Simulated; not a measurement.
# Pt3BLa, a composed functional: a self-consistent calculation at fixed positions

Program: an electronic-structure code (development build), plane waves with its own PAW datasets. The cell is a known structure type with other elements put in, then strained and with its atoms displaced. It was generated, and needn't be a real material.

## Input

Lengths are in Å, energies in eV and positions fractional. Keys for the starting density, mixing and convergence are left out.

```yaml
crystal:
  lattice:
    - [3.997499, 0.01741, 0.012133]
    - [0.01741, 3.899632, -0.15057]
    - [0.01537, -0.190748, 5.216637]
  atoms:
    - { symbol: Pt, position: [0.015377, 0.463151, 0.483593] }
    - { symbol: Pt, position: [0.498013, 0.024921, 0.501585] }
    - { symbol: B, position: [0.507238, 0.478196, 0.67865] }
    - { symbol: La, position: [0.991586, 0.997683, 0.038377] }
    - { symbol: Pt, position: [0.498229, 0.444426, 0.1043] }
kpoints:
  mp_grid: { grid: [3, 3, 2], shift: [0, 0, 0] }
magnetization:
  spin_polarized: false
scf:
  occupations: { method: fermi_dirac }
hamiltonian:
  pseudopotentials: { kind: paw }
  xc:
    exchange: pbe
    correlation: pbe
    exx: { coeff: 0.418, omega: 0.112 }
basis:
  ecutwfc: 420
```

## Result

The hybrid ran on the mesh above. Its free energy and density were then corrected to a 5×5×4 mesh, by adding the change that a PBE run showed between the two meshes.

- Free energy: -43997.9683 eV per cell, -8799.5937 eV per atom (its zero depends on the PAW datasets)
- Valence electrons: 68
- k-points at the start of the run: 10
- Spin: not polarised

Electrons near each atom are the smooth valence density's integral over a sphere (radii in Å: Pt 1.40, B 1.15, La 1.40). The spheres may overlap, only waves up to 11 Å⁻¹ are summed, and the values aren't ionic charges.

| Atom | Electrons |
|---|---|
| Pt 1 | 17.30 |
| Pt 2 | 17.39 |
| B 3 | 3.10 |
| La 4 | 8.38 |
| Pt 5 | 17.42 |

Long-wave Fourier components of the smooth valence density, as the integral over the cell of the density times exp(-iG·r), in electrons:

| h k l | d, Å | Re | Im |
|---|---|---|---|
| 0 0 1 | 5.205 | -11.8 | -10.3 |
| 1 0 0 | 3.997 | -9.43 | -1.21 |
| 0 1 0 | 3.891 | -8.29 | -9.86 |
| 0 1 -1 | 3.236 | -1.52 | -4.04 |
| 1 0 1 | 3.180 | -4.47 | 4.62 |
| 1 0 -1 | 3.160 | -4.09 | -1.93 |
| 0 1 1 | 3.010 | -6.39 | 6.63 |
| 1 1 0 | 2.801 | -5.93 | 4.10 |
| 1 -1 0 | 2.776 | -5.36 | -1.93 |
| 0 0 2 | 2.603 | 23.0 | -9.54 |
| 1 1 -1 | 2.519 | 25.0 | 6.67 |
| 1 -1 1 | 2.510 | 25.0 | -7.74 |
| 1 1 1 | 2.417 | 27.0 | -1.51 |
| 1 -1 -1 | 2.392 | 25.8 | 0.62 |

This state isn't known to be the ground state.
